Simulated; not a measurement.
# O8Bi2Hg2, r2SCAN: a self-consistent calculation at fixed positions

Program: an electronic-structure code (development build), plane waves with its own PAW datasets. The cell is a known structure type with other elements put in, at an estimated volume. It was generated, and needn't be a real material.

## Input

Lengths are in Å, energies in eV and positions fractional. Keys for the starting density, mixing and convergence are left out.

```yaml
crystal:
  lattice:
    - [0.0, 6.458944, 0.0]
    - [6.017325, -3.229472, 0.0]
    - [2.083524, 0.0, -5.087738]
  atoms:
    - { symbol: O, position: [0.1888, 0.1964, 0.968] }
    - { symbol: O, position: [0.9924, 0.8036, 0.532] }
    - { symbol: O, position: [0.8112, 0.8036, 0.032] }
    - { symbol: O, position: [0.0076, 0.1964, 0.468] }
    - { symbol: O, position: [0.4782, 0.2282, 0.5312] }
    - { symbol: O, position: [0.25, 0.7718, 0.9688] }
    - { symbol: O, position: [0.5218, 0.7718, 0.4688] }
    - { symbol: O, position: [0.75, 0.2282, 0.0312] }
    - { symbol: Bi, position: [0.18801, 0.0, 0.75] }
    - { symbol: Bi, position: [0.81199, 0.0, 0.25] }
    - { symbol: Hg, position: [0.5, 0.5, 0.0] }
    - { symbol: Hg, position: [0.0, 0.5, 0.5] }
kpoints:
  mp_grid: { grid: [3, 3, 4], shift: [0.0, 0.5, 0.5] }
magnetization:
  spin_polarized: false
scf:
  occupations: { method: fermi_dirac, width: 0.016 }
  lower_state_search: "off"
hamiltonian:
  pseudopotentials: { kind: paw }
  xc: r2scan
basis:
  ecutwfc: 500
```

## Result

- Free energy: -57006.1824 eV per cell, -4750.5152 eV per atom (its zero depends on the PAW datasets)
- Energy extrapolated to zero smearing: -57006.1711 eV per cell
- Valence electrons: 118
- k-points at the start of the run: 12
- Spin: not polarised

Electrons near each atom are the smooth valence density's integral over a sphere (radii in Å: O 0.95, Bi 1.40, Hg 1.40). The spheres may overlap, only waves up to 11 Å⁻¹ are summed, and the values aren't ionic charges.

| Atom | Electrons |
|---|---|
| O 1 | 5.63 |
| O 2 | 5.63 |
| O 3 | 5.63 |
| O 4 | 5.63 |
| O 5 | 5.63 |
| O 6 | 5.63 |
| O 7 | 5.63 |
| O 8 | 5.63 |
| Bi 9 | 13.60 |
| Bi 10 | 13.60 |
| Hg 11 | 18.32 |
| Hg 12 | 18.32 |

Long-wave Fourier components of the smooth valence density, as its integral over the cell times exp(-iG·r), in electrons:

| h k l | d, Å | Re | Im |
|---|---|---|---|
| 1 0 0 | 5.587 | 13.2 | 0.00 |
| 1 -1 0 | 5.587 | 13.2 | 0.00 |
| 1 0 1 | 4.178 | -3.86 | 0.00 |
| 1 -1 -1 | 4.178 | 3.86 | 0.00 |
| 1 0 -1 | 3.450 | -43.9 | 0.00 |
| 1 -1 1 | 3.450 | 43.9 | 0.00 |
| 1 1 1 | 3.244 | 41.8 | 0.00 |
| 1 -2 -1 | 3.244 | -41.8 | 0.00 |
| 2 -1 0 | 3.229 | -32.9 | 0.00 |
| 1 1 0 | 3.219 | 8.67 | 0.00 |
| 1 -2 0 | 3.219 | 8.67 | 0.00 |
| 2 0 0 | 2.794 | 15.3 | 0.00 |
| 2 -2 0 | 2.794 | 15.3 | 0.00 |
| 0 2 0 | 2.784 | 8.12 | 0.00 |

This state isn't known to be the ground state.
